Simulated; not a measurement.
# Sm4Ga7Ag, a composed functional: a self-consistent calculation at fixed positions

Program: an electronic-structure code (development build), plane waves with its own PAW datasets. The cell is a crystal's, with a point defect. It was generated, and needn't be a real material.

## Input

Lengths are in Å, energies in eV and positions fractional. Keys for the starting density, mixing and convergence are left out.

```yaml
crystal:
  lattice:
    - [6.264669, 3.698586, 4.124548]
    - [-2.005323, 3.594446, 4.089961]
    - [2.039485, -3.655092, 4.160429]
  atoms:
    - { symbol: Sm, position: [0.013443, 0.979045, 0.997968] }
    - { symbol: Sm, position: [0.992912, 0.488763, 0.504152] }
    - { symbol: Sm, position: [0.507949, 0.479641, 0.989674] }
    - { symbol: Sm, position: [0.49931, 0.99263, 0.491089] }
    - { symbol: Ga, position: [0.17169, 0.936279, 0.42544] }
    - { symbol: Ga, position: [0.177985, 0.40772, 0.915088] }
    - { symbol: Ga, position: [0.67855, 0.412997, 0.400491] }
    - { symbol: Ag, position: [0.668545, 0.908234, 0.906528] }
    - { symbol: Ga, position: [0.330824, 0.082751, 0.079061] }
    - { symbol: Ga, position: [0.317886, 0.591269, 0.586819] }
    - { symbol: Ga, position: [0.835316, 0.569073, 0.077923] }
    - { symbol: Ga, position: [0.830032, 0.078844, 0.59086] }
kpoints:
  mp_grid: { grid: [3, 4, 3], shift: [0.5, 0.5, 0.5] }
magnetization:
  spin_polarized: false
scf:
  occupations: { method: fermi_dirac, width: 0.0249 }
  lower_state_search: "off"
hamiltonian:
  pseudopotentials: { kind: paw }
  xc: { exchange: slater, correlation: lyp }
basis:
  ecutwfc: 420
```

## Result

- Free energy: -64978.8398 eV per cell, -5414.9033 eV per atom (its zero depends on the PAW datasets)
- Energy extrapolated to zero smearing: -64978.6098 eV per cell
- Valence electrons: 174
- k-points at the start of the run: 18
- Spin: not polarised

Electrons near each atom are the smooth valence density's integral over a sphere (radii in Å: Sm 1.40, Ga 1.40, Ag 1.40). The spheres may overlap, only waves up to 11 Å⁻¹ are summed, and the values aren't ionic charges.

| Atom | Electrons |
|---|---|
| Sm 1 | 13.74 |
| Sm 2 | 13.74 |
| Sm 3 | 13.72 |
| Sm 4 | 13.74 |
| Ga 5 | 12.36 |
| Ga 6 | 12.39 |
| Ga 7 | 12.32 |
| Ag 8 | 18.40 |
| Ga 9 | 12.41 |
| Ga 10 | 12.30 |
| Ga 11 | 12.37 |
| Ga 12 | 12.38 |

Long-wave Fourier components of the smooth valence density, as its integral over the cell times exp(-iG·r), in electrons:

| h k l | d, Å | Re | Im |
|---|---|---|---|
| 1 0 0 | 7.273 | -1.77 | 4.18 |
| 0 0 1 | 5.507 | 4.92 | 5.06 |
| 1 0 1 | 5.429 | -5.07 | 2.53 |
| 1 1 0 | 5.427 | -5.94 | -0.41 |
| 0 1 0 | 5.351 | 5.08 | 0.87 |
| 0 1 -1 | 4.149 | 4.48 | -0.89 |
| 1 1 1 | 4.125 | -44.1 | 2.69 |
| 1 0 -1 | 3.784 | -1.90 | 3.27 |
| 2 1 0 | 3.758 | 1.87 | -5.90 |
| 2 0 1 | 3.709 | 1.83 | -7.39 |
| 1 -1 0 | 3.683 | -0.55 | 0.79 |
| 1 1 -1 | 3.650 | 2.99 | 5.96 |
| 2 0 0 | 3.636 | -7.05 | -4.58 |
| 2 1 1 | 3.588 | 5.33 | -2.42 |

This state isn't known to be the ground state.
